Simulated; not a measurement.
# O8Lu2V2, PBE with spin-orbit coupling: a self-consistent calculation at fixed positions

Program: an electronic-structure code (development build), plane waves with its own PAW datasets. The cell is strained, with displaced atoms. It was generated, and needn't be a real material.

## Input

Lengths are in Å, energies in eV and positions fractional. Keys for the starting density, mixing and convergence are left out.

```yaml
crystal:
  lattice:
    - [-3.49960649, 3.50228979, 3.10052183]
    - [3.46625306, -3.50054553, 3.06077468]
    - [3.53194071, 3.53287975, -3.0985465]
  atoms:
    - { symbol: O, position: [0.54151692, 0.32913043, 0.17259539] }
    - { symbol: O, position: [0.11077366, 0.39657923, 0.31610859] }
    - { symbol: O, position: [0.14692177, 0.34732471, 0.80893268] }
    - { symbol: O, position: [0.0856902, 0.79221969, 0.67472599] }
    - { symbol: O, position: [0.21034413, 0.87705942, 0.29750698] }
    - { symbol: O, position: [0.63522838, 0.45719053, 0.81594449] }
    - { symbol: O, position: [0.57624403, 0.89304093, 0.68093706] }
    - { symbol: O, position: [0.68339079, 0.886932, 0.21626087] }
    - { symbol: Lu, position: [0.9982775, 0.00929804, 0.98153639] }
    - { symbol: Lu, position: [0.74372391, 0.25505153, 0.48080945] }
    - { symbol: V, position: [0.50652164, 0.49350594, 0.99611014] }
    - { symbol: V, position: [0.25963912, 0.75285909, 0.49779639] }
kpoints:
  mp_grid: { grid: [4, 4, 4], shift: [0.0, 0.0, 0.5] }
magnetization:
  noncollinear: true
  spin_orbit: true
scf:
  occupations: { method: fermi_dirac }
hamiltonian:
  pseudopotentials: { kind: paw_fr }
  xc: pbe
basis:
  ecutwfc: 420
```

## Result

- Free energy: -39875.9513 eV per cell, -3322.9959 eV per atom (its zero depends on the PAW datasets)
- Energy extrapolated to zero smearing: -39875.9513 eV per cell
- Valence electrons: 124
- k-points at the start of the run: 32
- Spin: spinor wavefunctions, with every site's spin moment under 0.01 μB

Electrons near each atom are the smooth valence density's integral over a sphere (radii in Å: O 0.95, Lu 1.40, V 1.40). The spheres may overlap, only waves up to 11 Å⁻¹ are summed, and the values aren't ionic charges.

| Atom | Electrons |
|---|---|
| O 1 | 5.86 |
| O 2 | 5.80 |
| O 3 | 5.74 |
| O 4 | 5.80 |
| O 5 | 5.88 |
| O 6 | 6.03 |
| O 7 | 5.98 |
| O 8 | 5.71 |
| Lu 9 | 22.89 |
| Lu 10 | 23.01 |
| V 11 | 15.86 |
| V 12 | 16.59 |

Long-wave Fourier components of the smooth valence density, as its integral over the cell times exp(-iG·r), in electrons:

| h k l | d, Å | Re | Im |
|---|---|---|---|
| 0 0 1 | 4.984 | -0.77 | -0.58 |
| 1 -1 0 | 4.939 | -0.81 | 0.22 |
| 1 0 -1 | 4.649 | 5.49 | -8.24 |
| 1 0 0 | 4.636 | 6.66 | 8.02 |
| 0 1 -1 | 4.633 | 9.89 | 3.18 |
| 0 1 0 | 4.600 | 8.36 | -9.93 |
| 1 -1 1 | 3.518 | 60.0 | 5.82 |
| 1 -1 -1 | 3.499 | 59.2 | -6.26 |
| 1 1 -1 | 3.080 | -1.74 | 0.28 |
| 0 1 -2 | 2.813 | -3.27 | -6.10 |
| 1 0 -2 | 2.811 | 5.47 | 0.16 |
| 1 0 1 | 2.803 | 6.06 | -1.34 |
| 2 -1 0 | 2.797 | 7.37 | 0.49 |
| 2 -1 -1 | 2.796 | 1.70 | 6.07 |

This state isn't known to be the ground state.
